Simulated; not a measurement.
# LiIrF6Ta2V4, r2SCAN: a self-consistent calculation at fixed positions

Program: an electronic-structure code (development build), plane waves with its own PAW datasets. The cell is a stack of two films. It was generated, and needn't be a real material.

## Input

Lengths are in Å, energies in eV and positions fractional. Keys for the starting density, mixing and convergence are left out.

```yaml
crystal:
  lattice:
    - [5.368472, 0.00644, -0.002783]
    - [2.510135, -4.464467, -0.029546]
    - [-0.004831, 0.057932, 9.327836]
  atoms:
    - { symbol: Li, position: [0.347223, 0.908949, 0.221731] }
    - { symbol: Ir, position: [0.721113, 0.237651, 0.442453] }
    - { symbol: F, position: [0.720313, 0.859097, 0.073637] }
    - { symbol: F, position: [0.582265, 0.455307, 0.294666] }
    - { symbol: F, position: [0.543334, 0.045532, 0.390257] }
    - { symbol: F, position: [0.010323, 0.009086, 0.340794] }
    - { symbol: F, position: [0.134933, 0.360122, 0.154421] }
    - { symbol: F, position: [0.24797, 0.847784, 0.007256] }
    - { symbol: Ta, position: [0.825329, 0.824614, 0.890887] }
    - { symbol: Ta, position: [0.825246, 0.798756, 0.565217] }
    - { symbol: V, position: [0.327705, 0.230152, 0.724356] }
    - { symbol: V, position: [0.851201, 0.277283, 0.732834] }
    - { symbol: V, position: [0.330031, 0.771785, 0.730939] }
    - { symbol: V, position: [0.529001, 0.403845, 0.954471] }
kpoints:
  mp_grid: { grid: [4, 4, 2], shift: [0.0, 0.0, 0.0] }
magnetization:
  spin_polarized: false
scf:
  occupations: { method: fermi_dirac }
  lower_state_search: "off"
hamiltonian:
  pseudopotentials: { kind: paw }
  xc: r2scan
basis:
  ecutwfc: 500
```

## Result

- Free energy: -48559.0291 eV per cell, -3468.5021 eV per atom (its zero depends on the PAW datasets)
- Energy extrapolated to zero smearing: -48558.8100 eV per cell
- Valence electrons: 140
- k-points at the start of the run: 20
- Spin: not polarised

Electrons near each atom are the smooth valence density's integral over a sphere (radii in Å: Li 1.40, Ir 1.40, F 0.96, Ta 1.40, V 1.40). The spheres may overlap, only waves up to 11 Å⁻¹ are summed, and the values aren't ionic charges.

| Atom | Electrons |
|---|---|
| Li 1 | 2.90 |
| Ir 2 | 17.94 |
| F 3 | 6.83 |
| F 4 | 6.95 |
| F 5 | 6.95 |
| F 6 | 6.96 |
| F 7 | 6.65 |
| F 8 | 6.69 |
| Ta 9 | 11.47 |
| Ta 10 | 11.18 |
| V 11 | 12.21 |
| V 12 | 12.25 |
| V 13 | 12.17 |
| V 14 | 11.97 |

Long-wave Fourier components of the smooth valence density, as its integral over the cell times exp(-iG·r), in electrons:

| h k l | d, Å | Re | Im |
|---|---|---|---|
| 0 0 1 | 9.327 | -3.14 | 18.4 |
| 1 0 0 | 4.683 | -11.1 | 19.2 |
| 0 0 2 | 4.664 | -5.19 | 11.4 |
| 1 1 0 | 4.519 | 16.0 | 9.55 |
| 0 1 0 | 4.467 | 12.1 | -10.0 |
| 1 0 1 | 4.194 | 2.07 | -14.6 |
| 1 0 -1 | 4.176 | -8.53 | -15.5 |
| 1 1 -1 | 4.080 | -7.00 | 0.34 |
| 1 1 1 | 4.055 | -4.01 | -3.12 |
| 0 1 -1 | 4.049 | -4.71 | 16.2 |
| 0 1 1 | 4.009 | -13.9 | 12.8 |
| 1 0 2 | 3.313 | -18.5 | 12.1 |
| 1 0 -2 | 3.296 | 12.4 | 31.1 |
| 1 1 -2 | 3.258 | 9.11 | -2.82 |

This state isn't known to be the ground state.
